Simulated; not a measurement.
# Ni4WBr2Ga4, r2SCAN: a self-consistent calculation at fixed positions

Program: an electronic-structure code (development build), plane waves with its own PAW datasets. The cell is a stack of two films. It was generated, and needn't be a real material.

## Input

Lengths are in Å, energies in eV and positions fractional. Keys for the starting density, mixing and convergence are left out.

```yaml
crystal:
  lattice:
    - [4.415359, 0.0981, -0.037671]
    - [-1.732702, 3.414104, -0.017979]
    - [-0.115993, -0.128677, 13.142024]
  atoms:
    - { symbol: Ni, position: [0.123135, 0.932729, 0.253446] }
    - { symbol: Ni, position: [0.319752, 0.550344, 0.133065] }
    - { symbol: Ni, position: [0.894681, 0.825285, 0.092016] }
    - { symbol: Ni, position: [0.704927, 0.232091, 0.194506] }
    - { symbol: W, position: [0.512201, 0.128133, 0.022605] }
    - { symbol: Br, position: [0.874018, 0.377609, 0.562183] }
    - { symbol: Br, position: [0.867593, 0.401539, 0.887372] }
    - { symbol: Ga, position: [0.204773, 0.054549, 0.391993] }
    - { symbol: Ga, position: [0.234644, 0.063408, 0.723068] }
    - { symbol: Ga, position: [0.566688, 0.752073, 0.381914] }
    - { symbol: Ga, position: [0.54466, 0.697839, 0.713052] }
kpoints:
  mp_grid: { grid: [5, 5, 2], shift: [0.5, 0.5, 0.0] }
magnetization:
  spin_polarized: false
scf:
  occupations: { method: fermi_dirac, width: 0.1003 }
  lower_state_search: "off"
hamiltonian:
  pseudopotentials: { kind: paw }
  xc: r2scan
basis:
  ecutwfc: 500
```

## Result

- Free energy: -54519.7091 eV per cell, -4956.3372 eV per atom (its zero depends on the PAW datasets)
- Energy extrapolated to zero smearing: -54519.5739 eV per cell
- Valence electrons: 152
- k-points at the start of the run: 26
- Spin: not polarised

Electrons near each atom are the smooth valence density's integral over a sphere (radii in Å: Ni 1.38, W 1.40, Br 1.40, Ga 1.40). The spheres may overlap, only waves up to 11 Å⁻¹ are summed, and the values aren't ionic charges.

| Atom | Electrons |
|---|---|
| Ni 1 | 18.20 |
| Ni 2 | 17.85 |
| Ni 3 | 17.95 |
| Ni 4 | 17.80 |
| W 5 | 12.46 |
| Br 6 | 6.05 |
| Br 7 | 6.27 |
| Ga 8 | 12.92 |
| Ga 9 | 12.12 |
| Ga 10 | 12.01 |
| Ga 11 | 12.13 |

Long-wave Fourier components of the smooth valence density, as its integral over the cell times exp(-iG·r), in electrons:

| h k l | d, Å | Re | Im |
|---|---|---|---|
| 0 0 1 | 13.139 | 20.3 | -43.9 |
| 0 0 2 | 6.569 | -26.4 | -30.0 |
| 0 0 3 | 4.380 | 0.76 | -33.1 |
| 1 0 0 | 3.981 | -6.83 | -6.70 |
| 1 0 -1 | 3.836 | 2.24 | 18.2 |
| 1 0 1 | 3.785 | 0.00 | 1.31 |
| 0 1 0 | 3.451 | 23.1 | 10.2 |
| 1 -1 0 | 3.449 | 12.3 | -13.6 |
| 1 0 -2 | 3.441 | -7.66 | 12.9 |
| 1 0 2 | 3.369 | 6.42 | 11.6 |
| 0 1 -1 | 3.354 | -8.96 | 9.25 |
| 1 -1 -1 | 3.338 | -0.43 | -3.43 |
| 1 -1 1 | 3.335 | -14.4 | -1.95 |
| 0 1 1 | 3.323 | -2.08 | -14.1 |

This state isn't known to be the ground state.
